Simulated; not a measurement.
# CrF6K2Na, PBE +U: a self-consistent calculation at fixed positions

Program: an electronic-structure code (development build), plane waves with its own PAW datasets. The cell matches entry 1518171 of the Crystallography Open Database, at 0.994 times its volume per atom.

## Input

Lengths are in Å, energies in eV and positions fractional. Keys for the starting density, mixing and convergence are left out.

```yaml
crystal:
  lattice:
    - [0.0, 4.128878, 4.128878]
    - [4.128878, 0.0, 4.128878]
    - [4.128878, 4.128878, 0.0]
  atoms:
    - { symbol: Cr, position: [0.0, 0.0, 0.0] }
    - { symbol: F, position: [0.7707, 0.2293, 0.2293] }
    - { symbol: F, position: [0.2293, 0.7707, 0.2293] }
    - { symbol: F, position: [0.2293, 0.7707, 0.7707] }
    - { symbol: F, position: [0.7707, 0.2293, 0.7707] }
    - { symbol: F, position: [0.2293, 0.2293, 0.7707] }
    - { symbol: F, position: [0.7707, 0.7707, 0.2293] }
    - { symbol: K, position: [0.25, 0.25, 0.25] }
    - { symbol: K, position: [0.75, 0.75, 0.75] }
    - { symbol: Na, position: [0.5, 0.5, 0.5] }
kpoints:
  mp_grid: { grid: [4, 4, 4], shift: [0.0, 0.0, 0.0] }
magnetization:
  spin_polarized: true
  magnetic_field: -6.71
scf:
  occupations: { method: fermi_dirac }
hamiltonian:
  pseudopotentials: { kind: paw }
  xc: pbe
  hubbard:
    projectors: all-electron-ortho-atomic
    sites: [{ species: Cr, l: d, u_eff: 3.83 }]
basis:
  ecutwfc: 420
```

## Result

- Free energy: -12799.5673 eV per cell, -1279.9567 eV per atom (its zero depends on the PAW datasets)
- Energy extrapolated to zero smearing: -12799.5673 eV per cell
- Valence electrons: 83
- k-points at the start of the run: 8
- Spin: collinear
- Total spin moment of the cell: about -3.0 μB

Electrons near each atom are the smooth valence density's integral over a sphere (radii in Å: Cr 1.40, F 0.96, K 1.40, Na 1.40). The spheres may overlap, only waves up to 11 Å⁻¹ are summed, and the values aren't ionic charges. The spin moments are the program's own, from other spheres that don't overlap.

| Atom | Electrons | Spin moment, μB |
|---|---|---|
| Cr 1 | 14.51 | -2.38 |
| F 2 | 6.75 | -0.01 |
| F 3 | 6.75 | -0.01 |
| F 4 | 6.75 | -0.01 |
| F 5 | 6.75 | -0.01 |
| F 6 | 6.75 | -0.01 |
| F 7 | 6.75 | -0.01 |
| K 8 | 7.82 | 0.00 |
| K 9 | 7.82 | 0.00 |
| Na 10 | 8.53 | 0.00 |

Eigenvalues of the Hubbard occupation matrices (spin up; spin down):

- Cr 1 3d: 0.09 0.09 0.09 0.20 0.20; 0.25 0.25 0.98 0.98 0.98

Long-wave Fourier components of the smooth valence density, as its integral over the cell times exp(-iG·r), in electrons:

| h k l | d, Å | Re | Im |
|---|---|---|---|
| 0 0 1 | 4.768 | 8.70 | 0.00 |
| 0 1 0 | 4.768 | 8.70 | 0.00 |
| 1 0 0 | 4.768 | 8.70 | 0.00 |
| 1 1 1 | 4.768 | 8.70 | 0.00 |
| 0 1 1 | 4.129 | 18.5 | 0.00 |
| 1 0 1 | 4.129 | 18.5 | 0.00 |
| 1 1 0 | 4.129 | 18.5 | 0.00 |
| 0 1 -1 | 2.920 | 15.3 | 0.00 |
| 1 0 -1 | 2.920 | 15.3 | 0.00 |
| 1 1 2 | 2.920 | 15.3 | 0.00 |
| 1 2 1 | 2.920 | 15.3 | 0.00 |
| 1 -1 0 | 2.920 | 15.3 | 0.00 |
| 2 1 1 | 2.920 | 15.3 | 0.00 |
| 0 1 2 | 2.490 | 0.77 | 0.00 |

This state isn't known to be the ground state.
